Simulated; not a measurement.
# Se4Cu2O10, PBE +U: a self-consistent calculation at fixed positions

Program: an electronic-structure code (development build), plane waves with its own PAW datasets. The cell is a slab in vacuum. It was generated, and needn't be a real material.

## Input

Lengths are in Å, energies in eV and positions fractional. Keys for the starting density, mixing and convergence are left out.

```yaml
crystal:
  lattice:
    - [4.960656, 0.0, 0.0]
    - [0.01746, -7.703394, 0.0]
    - [0.0, 0.0, 18.239254]
  atoms:
    - { symbol: Se, position: [0.857719, 0.398547, 0.237913] }
    - { symbol: Se, position: [0.830884, 0.395009, 0.069981] }
    - { symbol: Se, position: [0.705234, 0.885081, 0.068245] }
    - { symbol: Se, position: [0.723139, 0.902021, 0.242359] }
    - { symbol: Cu, position: [0.259543, 0.647922, 0.157325] }
    - { symbol: Cu, position: [0.277435, 0.14752, 0.156363] }
    - { symbol: O, position: [0.65427, 0.381652, 0.158958] }
    - { symbol: O, position: [0.895603, 0.895186, 0.156625] }
    - { symbol: O, position: [0.020483, 0.560039, 0.233644] }
    - { symbol: O, position: [0.009598, 0.226887, 0.075031] }
    - { symbol: O, position: [0.498849, 0.736245, 0.074739] }
    - { symbol: O, position: [0.511461, 0.071833, 0.230511] }
    - { symbol: O, position: [0.071544, 0.232927, 0.234529] }
    - { symbol: O, position: [0.025835, 0.549721, 0.081089] }
    - { symbol: O, position: [0.486596, 0.05169, 0.076197] }
    - { symbol: O, position: [0.487616, 0.730186, 0.233349] }
kpoints:
  mp_grid: { grid: [4, 3, 1], shift: [0.5, 0.5, 0.0] }
magnetization:
  spin_polarized: false
scf:
  occupations: { method: gaussian, width: 0.0796 }
  lower_state_search: "off"
hamiltonian:
  pseudopotentials: { kind: paw }
  xc: pbe
  hubbard:
    projectors: all-electron-ortho-atomic
    sites: [{ species: Cu, l: d, u: 6.55, j: 0.51 }]
basis:
  ecutwfc: 420
```

## Result

- Free energy: -40781.5486 eV per cell, -2548.8468 eV per atom (its zero depends on the PAW datasets)
- Energy extrapolated to zero smearing: -40781.5417 eV per cell
- Valence electrons: 162
- k-points at the start of the run: 6
- Spin: not polarised

Electrons near each atom are the smooth valence density's integral over a sphere (radii in Å: Se 1.40, Cu 1.40, O 0.95). The spheres may overlap, only waves up to 11 Å⁻¹ are summed, and the values aren't ionic charges.

| Atom | Electrons |
|---|---|
| Se 1 | 17.72 |
| Se 2 | 17.57 |
| Se 3 | 17.04 |
| Se 4 | 16.30 |
| Cu 5 | 18.94 |
| Cu 6 | 19.08 |
| O 7 | 5.78 |
| O 8 | 5.75 |
| O 9 | 6.06 |
| O 10 | 5.89 |
| O 11 | 5.94 |
| O 12 | 5.76 |
| O 13 | 5.80 |
| O 14 | 5.95 |
| O 15 | 5.76 |
| O 16 | 5.67 |

Eigenvalues of the Hubbard occupation matrices (for one spin):

- Cu 5 3d: 0.83 0.98 0.99 1.00 1.00
- Cu 6 3d: 0.79 0.98 0.99 1.00 1.00

Long-wave Fourier components of the smooth valence density, as its integral over the cell times exp(-iG·r), in electrons:

| h k l | d, Å | Re | Im |
|---|---|---|---|
| 0 0 1 | 18.239 | 81.5 | -121 |
| 0 0 2 | 9.120 | -38.9 | -95.2 |
| 0 1 0 | 7.703 | 0.04 | -0.36 |
| 0 1 1 | 7.096 | -0.69 | 0.30 |
| 0 1 -1 | 7.096 | 0.67 | -0.10 |
| 0 0 3 | 6.080 | -47.4 | -8.75 |
| 0 1 2 | 5.885 | -0.03 | 1.65 |
| 0 1 -2 | 5.885 | 0.91 | 0.57 |
| 1 0 0 | 4.961 | 5.41 | 17.1 |
| 1 0 1 | 4.787 | 9.22 | 2.80 |
| 1 0 -1 | 4.787 | -6.87 | 11.7 |
| 0 1 3 | 4.772 | 1.94 | 1.26 |
| 0 1 -3 | 4.772 | 0.28 | 1.43 |
| 0 0 4 | 4.560 | 2.65 | 1.03 |

This state isn't known to be the ground state.
